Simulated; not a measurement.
# La2Os4, LDA with spin-orbit coupling: a self-consistent calculation at fixed positions

Program: an electronic-structure code (development build), plane waves with its own PAW datasets. The cell matches entry 1537874 of the Crystallography Open Database, at 1.041 times its volume per atom.

## Input

Lengths are in Å, energies in eV and positions fractional. Keys for the starting density, mixing and convergence are left out.

```yaml
crystal:
  lattice:
    - [0.0, 3.92017405, 3.92017405]
    - [3.92017405, 0.0, 3.92017405]
    - [3.92017405, 3.92017405, 0.0]
  atoms:
    - { symbol: La, position: [0.0, 0.0, 0.0] }
    - { symbol: La, position: [0.25, 0.25, 0.25] }
    - { symbol: Os, position: [0.625, 0.625, 0.625], spin: 2, spin_axis: [0.70711, 0.70711, 0.0] }
    - { symbol: Os, position: [0.125, 0.625, 0.625], spin: 2, spin_axis: [0.70711, 0.70711, 0.0] }
    - { symbol: Os, position: [0.625, 0.625, 0.125], spin: 2, spin_axis: [0.70711, 0.70711, 0.0] }
    - { symbol: Os, position: [0.625, 0.125, 0.625], spin: 2, spin_axis: [0.70711, 0.70711, 0.0] }
kpoints:
  mp_grid: { grid: [4, 4, 4], shift: [0.0, 0.0, 0.0] }
magnetization:
  noncollinear: true
  spin_orbit: true
scf:
  occupations: { method: fermi_dirac }
hamiltonian:
  pseudopotentials: { kind: paw_fr }
  xc: lda
basis:
  ecutwfc: 420
```

## Result

- Free energy: -56748.8483 eV per cell, -9458.1414 eV per atom (its zero depends on the PAW datasets)
- Energy extrapolated to zero smearing: -56748.7313 eV per cell
- Valence electrons: 86
- k-points at the start of the run: 18
- Spin: spinor wavefunctions, with every site's spin moment under 0.01 μB

Electrons near each atom are the smooth valence density's integral over a sphere (radii in Å: La 1.40, Os 1.40). The spheres may overlap, only waves up to 11 Å⁻¹ are summed, and the values aren't ionic charges.

| Atom | Electrons |
|---|---|
| La 1 | 8.35 |
| La 2 | 8.35 |
| Os 3 | 14.80 |
| Os 4 | 14.80 |
| Os 5 | 14.80 |
| Os 6 | 14.80 |

Long-wave Fourier components of the smooth valence density, as its integral over the cell times exp(-iG·r), in electrons:

| h k l | d, Å | Re | Im |
|---|---|---|---|
| 0 1 0 | 4.527 | -10.6 | 10.6 |
| 1 0 0 | 4.527 | -10.6 | 10.6 |
| 0 0 1 | 4.527 | -10.6 | 10.6 |
| 1 1 1 | 4.527 | -10.6 | -10.6 |
| 1 -1 0 | 2.772 | 6.76 | 0.00 |
| 0 1 -1 | 2.772 | 6.76 | 0.00 |
| 1 0 -1 | 2.772 | 6.76 | 0.00 |
| 1 2 1 | 2.772 | 6.76 | 0.00 |
| 2 1 1 | 2.772 | 6.76 | 0.00 |
| 1 1 2 | 2.772 | 6.76 | 0.00 |
| 1 -1 1 | 2.364 | 11.9 | -11.9 |
| 1 -1 -1 | 2.364 | 11.9 | 11.9 |
| 0 2 1 | 2.364 | 11.9 | 11.9 |
| 1 1 -1 | 2.364 | 11.9 | -11.9 |

This state isn't known to be the ground state.
